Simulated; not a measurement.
# I2O4Sr2Bi2, PBE: a self-consistent calculation at fixed positions

Program: an electronic-structure code (development build), plane waves with its own PAW datasets. The cell matches entry 1533335 of the Crystallography Open Database, at 0.987 times its volume per atom.

## Input

Lengths are in Å, energies in eV and positions fractional. Keys for the starting density, mixing and convergence are left out.

```yaml
crystal:
  lattice:
    - [5.847525, 0.0, 0.0]
    - [2.923763, -6.73865, 0.0]
    - [0.0, 0.0, -5.712099]
  atoms:
    - { symbol: I, position: [0.7445, 0.511, 0.75] }
    - { symbol: I, position: [0.2555, 0.489, 0.25] }
    - { symbol: O, position: [0.247, 0.0, 0.0] }
    - { symbol: O, position: [0.753, 0.0, 0.5] }
    - { symbol: O, position: [0.753, 0.0, 0.0] }
    - { symbol: O, position: [0.247, 0.0, 0.5] }
    - { symbol: Sr, position: [0.405, 0.19, 0.75] }
    - { symbol: Sr, position: [0.595, 0.81, 0.25] }
    - { symbol: Bi, position: [0.0739, 0.8522, 0.75] }
    - { symbol: Bi, position: [0.9261, 0.1478, 0.25] }
kpoints:
  mp_grid: { grid: [4, 3, 3], shift: [0.5, 0.0, 0.5] }
magnetization:
  spin_polarized: false
scf:
  occupations: { method: gaussian, width: 0.0127 }
  lower_state_search: "off"
hamiltonian:
  pseudopotentials: { kind: paw }
  xc: pbe
basis:
  ecutwfc: 420
```

## Result

- Free energy: -49185.2554 eV per cell, -4918.5255 eV per atom (its zero depends on the PAW datasets)
- Energy extrapolated to zero smearing: -49185.2554 eV per cell
- Valence electrons: 108
- k-points at the start of the run: 12
- Spin: not polarised

Electrons near each atom are the smooth valence density's integral over a sphere (radii in Å: I 1.40, O 0.95, Sr 1.40, Bi 1.40). The spheres may overlap, only waves up to 11 Å⁻¹ are summed, and the values aren't ionic charges.

| Atom | Electrons |
|---|---|
| I 1 | 15.15 |
| I 2 | 15.15 |
| O 3 | 5.66 |
| O 4 | 5.66 |
| O 5 | 5.66 |
| O 6 | 5.66 |
| Sr 7 | 8.14 |
| Sr 8 | 8.14 |
| Bi 9 | 12.72 |
| Bi 10 | 12.72 |

Long-wave Fourier components of the smooth valence density, as its integral over the cell times exp(-iG·r), in electrons:

| h k l | d, Å | Re | Im |
|---|---|---|---|
| 0 1 0 | 6.739 | 14.2 | 0.00 |
| 1 0 0 | 5.364 | 8.08 | 0.00 |
| 1 1 0 | 5.364 | 8.08 | 0.00 |
| 0 1 1 | 4.357 | -6.53 | 0.00 |
| 0 1 -1 | 4.357 | 6.53 | 0.00 |
| 1 0 1 | 3.910 | -8.96 | 0.00 |
| 1 0 -1 | 3.910 | 8.96 | 0.00 |
| 1 1 1 | 3.910 | 8.96 | 0.00 |
| 1 1 -1 | 3.910 | -8.96 | 0.00 |
| 1 2 0 | 3.562 | 8.24 | 0.00 |
| 1 -1 0 | 3.562 | 8.24 | 0.00 |
| 0 2 0 | 3.369 | 28.7 | 0.00 |
| 1 2 1 | 3.023 | -45.2 | 0.00 |
| 1 2 -1 | 3.023 | 45.2 | 0.00 |

This state isn't known to be the ground state.
